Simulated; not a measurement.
# PrBi, LDA: a self-consistent calculation at fixed positions

Program: an electronic-structure code (development build), plane waves with its own PAW datasets. The cell is a known structure type with other elements put in, at an estimated volume. It was generated, and needn't be a real material.

## Input

Lengths are in Å, energies in eV and positions fractional. Keys for the starting density, mixing and convergence are left out.

```yaml
crystal:
  lattice:
    - [0.0, 3.180748, 3.180748]
    - [3.180748, 0.0, 3.180748]
    - [3.180748, 3.180748, 0.0]
  atoms:
    - { symbol: Pr, position: [0.0, 0.0, 0.0] }
    - { symbol: Bi, position: [0.5, 0.5, 0.5] }
kpoints:
  mp_grid: { grid: [5, 5, 5], shift: [0.0, 0.0, 0.0] }
magnetization:
  spin_polarized: false
scf:
  occupations: { method: fermi_dirac }
  lower_state_search: "off"
hamiltonian:
  pseudopotentials: { kind: paw }
  xc: lda
basis:
  ecutwfc: 420
```

## Result

- Free energy: -18839.2406 eV per cell, -9419.6203 eV per atom (its zero depends on the PAW datasets)
- Energy extrapolated to zero smearing: -18838.9954 eV per cell
- Valence electrons: 28
- k-points at the start of the run: 10
- Spin: not polarised

Electrons near each atom are the smooth valence density's integral over a sphere (radii in Å: Pr 1.40, Bi 1.40). The spheres may overlap, only waves up to 11 Å⁻¹ are summed, and the values aren't ionic charges.

| Atom | Electrons |
|---|---|
| Pr 1 | 10.42 |
| Bi 2 | 13.10 |

Long-wave Fourier components of the smooth valence density, as its integral over the cell times exp(-iG·r), in electrons:

| h k l | d, Å | Re | Im |
|---|---|---|---|
| 0 0 1 | 3.673 | -2.50 | 0.00 |
| 0 1 0 | 3.673 | -2.50 | 0.00 |
| 1 0 0 | 3.673 | -2.50 | 0.00 |
| 1 1 1 | 3.673 | -2.50 | 0.00 |
| 0 1 1 | 3.181 | 14.4 | 0.00 |
| 1 0 1 | 3.181 | 14.4 | 0.00 |
| 1 1 0 | 3.181 | 14.4 | 0.00 |
| 0 1 -1 | 2.249 | 8.66 | 0.00 |
| 1 0 -1 | 2.249 | 8.66 | 0.00 |
| 1 1 2 | 2.249 | 8.66 | 0.00 |
| 1 2 1 | 2.249 | 8.66 | 0.00 |
| 1 -1 0 | 2.249 | 8.66 | 0.00 |
| 2 1 1 | 2.249 | 8.66 | 0.00 |
| 0 1 2 | 1.918 | -1.77 | 0.00 |

This state isn't known to be the ground state.
